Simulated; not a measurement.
# Y6Si10Pd8O7, PBE: a self-consistent calculation at fixed positions

Program: an electronic-structure code (development build), plane waves with its own PAW datasets. The cell is a stack of two films. It was generated, and needn't be a real material.

## Input

Lengths are in Å, energies in eV and positions fractional. Keys for the starting density, mixing and convergence are left out.

```yaml
crystal:
  lattice:
    - [4.456862, 0.027184, -0.08234]
    - [1.358356, -5.617056, -0.022561]
    - [-0.383989, -0.011941, 20.923934]
  atoms:
    - { symbol: "Y", position: [0.994909, 0.703545, 0.081586] }
    - { symbol: "Y", position: [0.827092, 0.001163, 0.25143] }
    - { symbol: "Y", position: [0.685472, 0.310834, 0.418273] }
    - { symbol: "Y", position: [0.541124, 0.611739, 0.584074] }
    - { symbol: Si, position: [0.310051, 0.060274, 0.149853] }
    - { symbol: Si, position: [0.156196, 0.377625, 0.313285] }
    - { symbol: Si, position: [0.000741, 0.666305, 0.478235] }
    - { symbol: Si, position: [0.854959, 0.979451, 0.647752] }
    - { symbol: Si, position: [0.673704, 0.331898, 0.021345] }
    - { symbol: Si, position: [0.521058, 0.638545, 0.187961] }
    - { symbol: Si, position: [0.358199, 0.93906, 0.354819] }
    - { symbol: Si, position: [0.216431, 0.238785, 0.523307] }
    - { symbol: Pd, position: [0.692146, 0.270952, 0.125389] }
    - { symbol: Pd, position: [0.54143, 0.578155, 0.290566] }
    - { symbol: Pd, position: [0.401768, 0.886428, 0.459645] }
    - { symbol: Pd, position: [0.239729, 0.189568, 0.625451] }
    - { symbol: Pd, position: [0.278447, 0.136078, 0.041497] }
    - { symbol: Pd, position: [0.134748, 0.424344, 0.206371] }
    - { symbol: Pd, position: [0.983184, 0.733851, 0.374362] }
    - { symbol: Pd, position: [0.819488, 0.033926, 0.542999] }
    - { symbol: "Y", position: [0.513756, 0.865947, 0.925617] }
    - { symbol: "Y", position: [0.380793, 0.649401, 0.750565] }
    - { symbol: Si, position: [0.078337, 0.410884, 0.89852] }
    - { symbol: Si, position: [0.812773, 0.112389, 0.776024] }
    - { symbol: O, position: [0.948339, 0.265343, 0.833055] }
    - { symbol: O, position: [0.796837, 0.523442, 0.94687] }
    - { symbol: O, position: [0.089434, 0.985031, 0.727277] }
    - { symbol: O, position: [0.285273, 0.237071, 0.946925] }
    - { symbol: O, position: [0.65, 0.90584, 0.812523] }
    - { symbol: O, position: [0.611962, 0.283965, 0.729404] }
    - { symbol: O, position: [0.236723, 0.630034, 0.863253] }
kpoints:
  mp_grid: { grid: [4, 3, 1], shift: [0.0, 0.5, 0.0] }
magnetization:
  spin_polarized: false
scf:
  occupations: { method: fermi_dirac, width: 0.0203 }
  lower_state_search: "off"
hamiltonian:
  pseudopotentials: { kind: paw }
  xc: pbe
basis:
  ecutwfc: 420
```

## Result

- Free energy: -89226.1811 eV per cell, -2878.2639 eV per atom (its zero depends on the PAW datasets)
- Energy extrapolated to zero smearing: -89226.1712 eV per cell
- Valence electrons: 292
- k-points at the start of the run: 7
- Spin: not polarised

Electrons near each atom are the smooth valence density's integral over a sphere (radii in Å: Y 1.40, Si 1.40, Pd 1.40, O 0.95). The spheres may overlap, only waves up to 11 Å⁻¹ are summed, and the values aren't ionic charges.

| Atom | Electrons |
|---|---|
| Y 1 | 8.76 |
| Y 2 | 8.84 |
| Y 3 | 8.83 |
| Y 4 | 8.78 |
| Si 5 | 3.73 |
| Si 6 | 3.74 |
| Si 7 | 3.70 |
| Si 8 | 3.70 |
| Si 9 | 3.57 |
| Si 10 | 3.82 |
| Si 11 | 3.78 |
| Si 12 | 3.85 |
| Pd 13 | 17.64 |
| Pd 14 | 17.69 |
| Pd 15 | 17.64 |
| Pd 16 | 17.50 |
| Pd 17 | 17.62 |
| Pd 18 | 17.65 |
| Pd 19 | 17.71 |
| Pd 20 | 17.64 |
| Y 21 | 8.90 |
| Y 22 | 8.87 |
| Si 23 | 6.52 |
| Si 24 | 7.21 |
| O 25 | 5.87 |
| O 26 | 5.85 |
| O 27 | 5.88 |
| O 28 | 5.94 |
| O 29 | 5.72 |
| O 30 | 5.92 |
| O 31 | 5.70 |

Long-wave Fourier components of the smooth valence density, as its integral over the cell times exp(-iG·r), in electrons:

| h k l | d, Å | Re | Im |
|---|---|---|---|
| 0 0 1 | 20.913 | -13.0 | -25.4 |
| 0 0 2 | 10.457 | 5.95 | -8.22 |
| 0 0 3 | 6.971 | -6.28 | 0.71 |
| 0 1 0 | 5.625 | 9.99 | -13.8 |
| 0 1 1 | 5.433 | -12.5 | 1.83 |
| 0 1 -1 | 5.431 | -26.1 | -51.4 |
| 0 0 4 | 5.228 | -2.09 | -8.44 |
| 0 1 2 | 4.955 | -15.5 | -16.7 |
| 0 1 -2 | 4.952 | 84.1 | 6.81 |
| 0 1 3 | 4.379 | 0.23 | -12.7 |
| 0 1 -3 | 4.376 | -10.1 | 18.2 |
| 1 0 0 | 4.336 | -8.94 | -6.80 |
| 1 0 -1 | 4.277 | -8.79 | -1.84 |
| 1 0 1 | 4.216 | 11.0 | -14.4 |

This state isn't known to be the ground state.
